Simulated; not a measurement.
# La2Pd2K2O6, PBE: a self-consistent calculation at fixed positions

Program: an electronic-structure code (development build), plane waves with its own PAW datasets. The cell is strained, with displaced atoms. It was generated, and needn't be a real material.

## Input

Lengths are in Å, energies in eV and positions fractional. Keys for the starting density, mixing and convergence are left out.

```yaml
crystal:
  lattice:
    - [0.014368, 3.996006, 0.019144]
    - [6.709714, -1.973799, -0.041966]
    - [2.043085, -0.0272, -7.257533]
  atoms:
    - { symbol: La, position: [0.69676, 0.275653, 0.910455] }
    - { symbol: La, position: [0.29226, 0.667908, 0.12727] }
    - { symbol: Pd, position: [0.048699, 0.040413, 0.236276] }
    - { symbol: Pd, position: [0.034215, 0.997963, 0.806939] }
    - { symbol: K, position: [0.305603, 0.773047, 0.542049] }
    - { symbol: K, position: [0.702879, 0.290155, 0.395099] }
    - { symbol: O, position: [0.868882, 0.661514, 0.848803] }
    - { symbol: O, position: [0.186155, 0.320162, 0.154784] }
    - { symbol: O, position: [0.572957, 0.009673, 0.803519] }
    - { symbol: O, position: [0.539719, 0.061195, 0.19759] }
    - { symbol: O, position: [0.156077, 0.314333, 0.69125] }
    - { symbol: O, position: [0.816224, 0.698474, 0.293617] }
kpoints:
  mp_grid: { grid: [5, 3, 3], shift: [0.0, 0.5, 0.5] }
magnetization:
  spin_polarized: false
scf:
  occupations: { method: methfessel_paxton, width: 0.1152 }
  lower_state_search: "off"
hamiltonian:
  pseudopotentials: { kind: paw }
  xc: pbe
basis:
  ecutwfc: 420
```

## Result

- Free energy: -32931.5874 eV per cell, -2744.2990 eV per atom (its zero depends on the PAW datasets)
- Energy extrapolated to zero smearing: -32931.5885 eV per cell
- Valence electrons: 112
- k-points at the start of the run: 23
- Spin: not polarised

Electrons near each atom are the smooth valence density's integral over a sphere (radii in Å: La 1.40, Pd 1.40, K 1.40, O 0.95). The spheres may overlap, only waves up to 11 Å⁻¹ are summed, and the values aren't ionic charges.

| Atom | Electrons |
|---|---|
| La 1 | 8.48 |
| La 2 | 8.25 |
| Pd 3 | 17.89 |
| Pd 4 | 17.64 |
| K 5 | 7.90 |
| K 6 | 7.97 |
| O 7 | 5.53 |
| O 8 | 5.77 |
| O 9 | 5.77 |
| O 10 | 5.74 |
| O 11 | 5.58 |
| O 12 | 5.62 |

Long-wave Fourier components of the smooth valence density, as its integral over the cell times exp(-iG·r), in electrons:

| h k l | d, Å | Re | Im |
|---|---|---|---|
| 0 0 1 | 7.247 | 13.9 | -5.51 |
| 0 1 0 | 6.457 | 26.8 | -7.35 |
| 0 1 1 | 5.657 | 4.15 | -1.31 |
| 0 1 -1 | 4.271 | 6.82 | -5.44 |
| 1 0 0 | 3.828 | 19.8 | -3.84 |
| 1 -1 0 | 3.807 | 8.12 | -3.52 |
| 0 0 2 | 3.624 | -33.3 | 8.02 |
| 0 1 2 | 3.614 | -22.8 | 12.2 |
| 1 -1 -1 | 3.503 | 4.83 | 1.36 |
| 1 0 1 | 3.491 | 2.88 | 3.41 |
| 0 2 1 | 3.307 | -0.11 | -3.43 |
| 1 0 -1 | 3.288 | 6.39 | -1.06 |
| 1 -1 1 | 3.251 | 6.83 | -1.96 |
| 0 2 0 | 3.228 | 2.11 | -7.81 |

This state isn't known to be the ground state.
